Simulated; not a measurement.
# Bi2YIO3, PBE: a self-consistent calculation at fixed positions

Program: an electronic-structure code (development build), plane waves with its own PAW datasets. The cell is a crystal's, with a point defect. It was generated, and needn't be a real material.

## Input

Lengths are in Å, energies in eV and positions fractional. Keys for the starting density, mixing and convergence are left out.

```yaml
crystal:
  lattice:
    - [3.758504, 0.048239, 0.023318]
    - [0.048239, 3.83439, -0.00918]
    - [0.057145, -0.022498, 9.31673]
  atoms:
    - { symbol: Bi, position: [0.513868, 0.484784, 0.744009] }
    - { symbol: Bi, position: [0.50315, 0.491491, 0.253348] }
    - { symbol: "Y", position: [0.001362, 0.009471, 0.997426] }
    - { symbol: I, position: [0.977248, 0.020445, 0.504659] }
    - { symbol: O, position: [0.977011, 0.514861, 0.854567] }
    - { symbol: O, position: [0.476648, 0.003126, 0.147385] }
    - { symbol: O, position: [0.998272, 0.505194, 0.146899] }
kpoints:
  mp_grid: { grid: [5, 5, 2], shift: [0.0, 0.5, 0.5] }
magnetization:
  spin_polarized: false
scf:
  occupations: { method: fermi_dirac }
  lower_state_search: "off"
hamiltonian:
  pseudopotentials: { kind: paw }
  xc: pbe
basis:
  ecutwfc: 420
```

## Result

- Free energy: -37859.7360 eV per cell, -5408.5337 eV per atom (its zero depends on the PAW datasets)
- Energy extrapolated to zero smearing: -37859.7206 eV per cell
- Valence electrons: 76
- k-points at the start of the run: 25
- Spin: not polarised

Electrons near each atom are the smooth valence density's integral over a sphere (radii in Å: Bi 1.40, Y 1.40, I 1.40, O 0.95). The spheres may overlap, only waves up to 11 Å⁻¹ are summed, and the values aren't ionic charges.

| Atom | Electrons |
|---|---|
| Bi 1 | 12.90 |
| Bi 2 | 12.96 |
| Y 3 | 8.95 |
| I 4 | 15.14 |
| O 5 | 5.76 |
| O 6 | 5.77 |
| O 7 | 5.79 |

Long-wave Fourier components of the smooth valence density, as its integral over the cell times exp(-iG·r), in electrons:

| h k l | d, Å | Re | Im |
|---|---|---|---|
| 0 0 1 | 9.316 | 3.72 | -4.03 |
| 0 0 2 | 4.658 | -5.27 | -6.02 |
| 0 1 0 | 3.833 | -5.67 | -2.87 |
| 1 0 0 | 3.757 | 4.18 | 2.69 |
| 0 1 -1 | 3.551 | -7.72 | 4.81 |
| 0 1 1 | 3.539 | -7.44 | -1.93 |
| 1 0 1 | 3.500 | -3.27 | 2.37 |
| 1 0 -1 | 3.470 | 0.18 | -5.70 |
| 0 0 3 | 3.105 | -16.3 | -0.37 |
| 0 1 -2 | 2.967 | 32.0 | 3.90 |
| 0 1 2 | 2.953 | 31.1 | -5.06 |
| 1 0 2 | 2.942 | 28.3 | 4.53 |
| 1 0 -2 | 2.907 | 30.1 | -3.29 |
| 1 1 0 | 2.718 | 15.2 | -0.53 |

This state isn't known to be the ground state.
